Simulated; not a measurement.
# Zn6P4, PBE: a self-consistent calculation at fixed positions

Program: an electronic-structure code (development build), plane waves with its own PAW datasets. The cell is strained, with displaced atoms. It was generated, and needn't be a real material.

## Input

Lengths are in Å, energies in eV and positions fractional. Keys for the starting density, mixing and convergence are left out.

```yaml
crystal:
  lattice:
    - [5.780399, 0.011057, 0.061255]
    - [0.011057, 5.564267, -0.200321]
    - [0.061255, -0.200321, 5.445304]
  atoms:
    - { symbol: Zn, position: [0.993624, 0.470549, 0.516148] }
    - { symbol: Zn, position: [0.010073, 0.492319, 0.983071] }
    - { symbol: Zn, position: [0.535848, 0.029401, 0.511215] }
    - { symbol: Zn, position: [0.98266, 0.000734, 0.518203] }
    - { symbol: Zn, position: [0.534312, 0.011101, 0.003057] }
    - { symbol: Zn, position: [0.477851, 0.503277, 0.018331] }
    - { symbol: P, position: [0.278508, 0.258788, 0.290492] }
    - { symbol: P, position: [0.282789, 0.768506, 0.740599] }
    - { symbol: P, position: [0.736412, 0.79534, 0.213468] }
    - { symbol: P, position: [0.781438, 0.298746, 0.724627] }
kpoints:
  mp_grid: { grid: [3, 3, 4], shift: [0.5, 0.0, 0.0] }
magnetization:
  spin_polarized: false
scf:
  occupations: { method: methfessel_paxton, width: 0.1261 }
  lower_state_search: "off"
hamiltonian:
  pseudopotentials: { kind: paw }
  xc: pbe
basis:
  ecutwfc: 420
```

## Result

- Free energy: -22934.7092 eV per cell, -2293.4709 eV per atom (its zero depends on the PAW datasets)
- Energy extrapolated to zero smearing: -22934.7096 eV per cell
- Valence electrons: 92
- k-points at the start of the run: 19
- Spin: not polarised

Electrons near each atom are the smooth valence density's integral over a sphere (radii in Å: Zn 1.40, P 1.39). The spheres may overlap, only waves up to 11 Å⁻¹ are summed, and the values aren't ionic charges.

| Atom | Electrons |
|---|---|
| Zn 1 | 11.82 |
| Zn 2 | 11.42 |
| Zn 3 | 11.64 |
| Zn 4 | 11.50 |
| Zn 5 | 11.65 |
| Zn 6 | 11.40 |
| P 7 | 4.69 |
| P 8 | 4.56 |
| P 9 | 4.88 |
| P 10 | 5.29 |

Long-wave Fourier components of the smooth valence density, as its integral over the cell times exp(-iG·r), in electrons:

| h k l | d, Å | Re | Im |
|---|---|---|---|
| 1 0 0 | 5.779 | -0.54 | 4.11 |
| 0 1 0 | 5.553 | 0.18 | -4.91 |
| 0 0 1 | 5.434 | -0.87 | 2.85 |
| 0 1 -1 | 4.033 | -18.7 | 4.81 |
| 1 1 0 | 4.014 | -18.1 | 5.48 |
| 1 0 1 | 4.003 | -19.1 | 2.08 |
| 1 -1 0 | 3.994 | -19.1 | 7.54 |
| 1 0 -1 | 3.916 | -18.3 | -6.78 |
| 0 1 1 | 3.750 | -17.9 | 3.65 |
| 1 -1 1 | 3.327 | 0.78 | -9.60 |
| 1 1 -1 | 3.288 | -3.71 | -4.47 |
| 1 1 1 | 3.173 | 1.51 | 6.68 |
| 1 -1 -1 | 3.119 | 0.03 | 11.0 |
| 2 0 0 | 2.890 | 41.0 | -1.72 |

This state isn't known to be the ground state.
